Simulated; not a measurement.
# Y2As4Ag2, r2SCAN: a self-consistent calculation at fixed positions

Program: an electronic-structure code (development build), plane waves with its own PAW datasets. The cell is a known structure type with other elements put in, at an estimated volume, with no exact symmetry. It was generated, and needn't be a real material.

## Input

Lengths are in Å, energies in eV and positions fractional. Keys for the starting density, mixing and convergence are left out.

```yaml
crystal:
  lattice:
    - [3.92877478, 0.0035966, -0.00133936]
    - [0.0035966, 3.93003924, -0.00344579]
    - [-0.00340284, -0.0087583, 10.00070748]
  atoms:
    - { symbol: "Y", position: [0.242652, 0.301224, 0.244729] }
    - { symbol: "Y", position: [0.802644, 0.682582, 0.776608] }
    - { symbol: As, position: [0.846926, 0.249861, 0.994218] }
    - { symbol: As, position: [0.254664, 0.736996, 0.013333] }
    - { symbol: As, position: [0.801962, 0.763885, 0.339485] }
    - { symbol: As, position: [0.200233, 0.26115, 0.65713] }
    - { symbol: Ag, position: [0.696095, 0.256277, 0.505174] }
    - { symbol: Ag, position: [0.210165, 0.734485, 0.520728] }
kpoints:
  mp_grid: { grid: [5, 5, 2], shift: [0.5, 0.5, 0.5] }
magnetization:
  spin_polarized: false
scf:
  occupations: { method: fermi_dirac }
  lower_state_search: "off"
hamiltonian:
  pseudopotentials: { kind: paw }
  xc: r2scan
basis:
  ecutwfc: 500
```

## Result

- Free energy: -42390.1414 eV per cell, -5298.7677 eV per atom (its zero depends on the PAW datasets)
- Energy extrapolated to zero smearing: -42390.1133 eV per cell
- Valence electrons: 120
- k-points at the start of the run: 25
- Spin: not polarised

Electrons near each atom are the smooth valence density's integral over a sphere (radii in Å: Y 1.40, As 1.40, Ag 1.40). The spheres may overlap, only waves up to 11 Å⁻¹ are summed, and the values aren't ionic charges.

| Atom | Electrons |
|---|---|
| Y 1 | 8.91 |
| Y 2 | 8.97 |
| As 3 | 14.16 |
| As 4 | 14.14 |
| As 5 | 14.45 |
| As 6 | 14.70 |
| Ag 7 | 18.48 |
| Ag 8 | 18.59 |

Long-wave Fourier components of the smooth valence density, as its integral over the cell times exp(-iG·r), in electrons:

| h k l | d, Å | Re | Im |
|---|---|---|---|
| 0 0 1 | 10.001 | -21.2 | 1.97 |
| 0 0 2 | 5.000 | 30.8 | -4.52 |
| 0 1 0 | 3.930 | -7.81 | -0.35 |
| 1 0 0 | 3.929 | 15.1 | -2.86 |
| 0 1 -1 | 3.660 | -6.85 | 3.30 |
| 1 0 -1 | 3.658 | -2.08 | -2.90 |
| 1 0 1 | 3.656 | 9.77 | 1.46 |
| 0 1 1 | 3.656 | 7.73 | -1.15 |
| 0 0 3 | 3.334 | 12.9 | 6.40 |
| 0 1 -2 | 3.092 | 16.9 | -1.90 |
| 1 0 -2 | 3.090 | 24.3 | -1.93 |
| 1 0 2 | 3.088 | -24.9 | -0.90 |
| 0 1 2 | 3.087 | -14.5 | 0.81 |
| 1 1 0 | 2.781 | 12.6 | 5.02 |

This state isn't known to be the ground state.
